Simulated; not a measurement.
# Fe4As2, a composed functional: a self-consistent calculation at fixed positions

Program: an electronic-structure code (development build), plane waves with its own PAW datasets. The cell matches entry 1011298 of the Crystallography Open Database, at 1.040 times its volume per atom.

## Input

Lengths are in Å, energies in eV and positions fractional. Keys for the starting density, mixing and convergence are left out.

```yaml
crystal:
  lattice:
    - [3.67497908, 0.0, 0.0]
    - [0.0, 3.67497908, 0.0]
    - [0.0, 0.0, 6.0520127]
  atoms:
    - { symbol: Fe, position: [0.0, 0.0, 0.0] }
    - { symbol: Fe, position: [0.5, 0.5, 0.0] }
    - { symbol: Fe, position: [0.0, 0.5, 0.33] }
    - { symbol: Fe, position: [0.5, 0.0, 0.67] }
    - { symbol: As, position: [0.0, 0.5, 0.735] }
    - { symbol: As, position: [0.5, 0.0, 0.265] }
kpoints:
  mp_grid: { grid: [3, 3, 2], shift: [0, 0, 0] }
magnetization:
  spin_polarized: false
scf:
  occupations: { method: gaussian, width: 0.137 }
hamiltonian:
  pseudopotentials: { kind: paw }
  xc: { preset: r2scan0, exx: 0.201 }
basis:
  ecutwfc: 500
```

## Result

The hybrid ran on the mesh above. Its free energy and density were then corrected to a 5×5×3 mesh, by adding the change that an r2SCAN run showed between the two meshes.

- Free energy: -27655.5134 eV per cell, -4609.2522 eV per atom (its zero depends on the PAW datasets)
- Valence electrons: 94
- k-points at the start of the run: 6
- Spin: not polarised

Electrons near each atom are the smooth valence density's integral over a sphere (radii in Å: Fe 1.40, As 1.40). The spheres may overlap, only waves up to 11 Å⁻¹ are summed, and the values aren't ionic charges.

| Atom | Electrons |
|---|---|
| Fe 1 | 16.11 |
| Fe 2 | 16.11 |
| Fe 3 | 15.58 |
| Fe 4 | 15.58 |
| As 5 | 14.43 |
| As 6 | 14.43 |

Long-wave Fourier components of the smooth valence density, as its integral over the cell times exp(-iG·r), in electrons:

| h k l | d, Å | Re | Im |
|---|---|---|---|
| 0 0 1 | 6.052 | 12.7 | 0.00 |
| 0 1 1 | 3.141 | 0.00 | 0.06 |
| 0 1 -1 | 3.141 | 0.00 | -0.06 |
| 1 0 1 | 3.141 | 0.00 | -0.06 |
| 1 0 -1 | 3.141 | 0.00 | 0.06 |
| 0 0 2 | 3.026 | -9.05 | 0.00 |
| 1 1 0 | 2.599 | -18.0 | 0.00 |
| 1 -1 0 | 2.599 | -18.0 | 0.00 |
| 1 1 1 | 2.388 | 30.6 | 0.00 |
| 1 1 -1 | 2.388 | 30.6 | 0.00 |
| 1 -1 1 | 2.388 | 30.6 | 0.00 |
| 1 -1 -1 | 2.388 | 30.6 | 0.00 |
| 0 1 2 | 2.336 | 0.00 | -13.2 |
| 0 1 -2 | 2.336 | 0.00 | 13.2 |

This state isn't known to be the ground state.
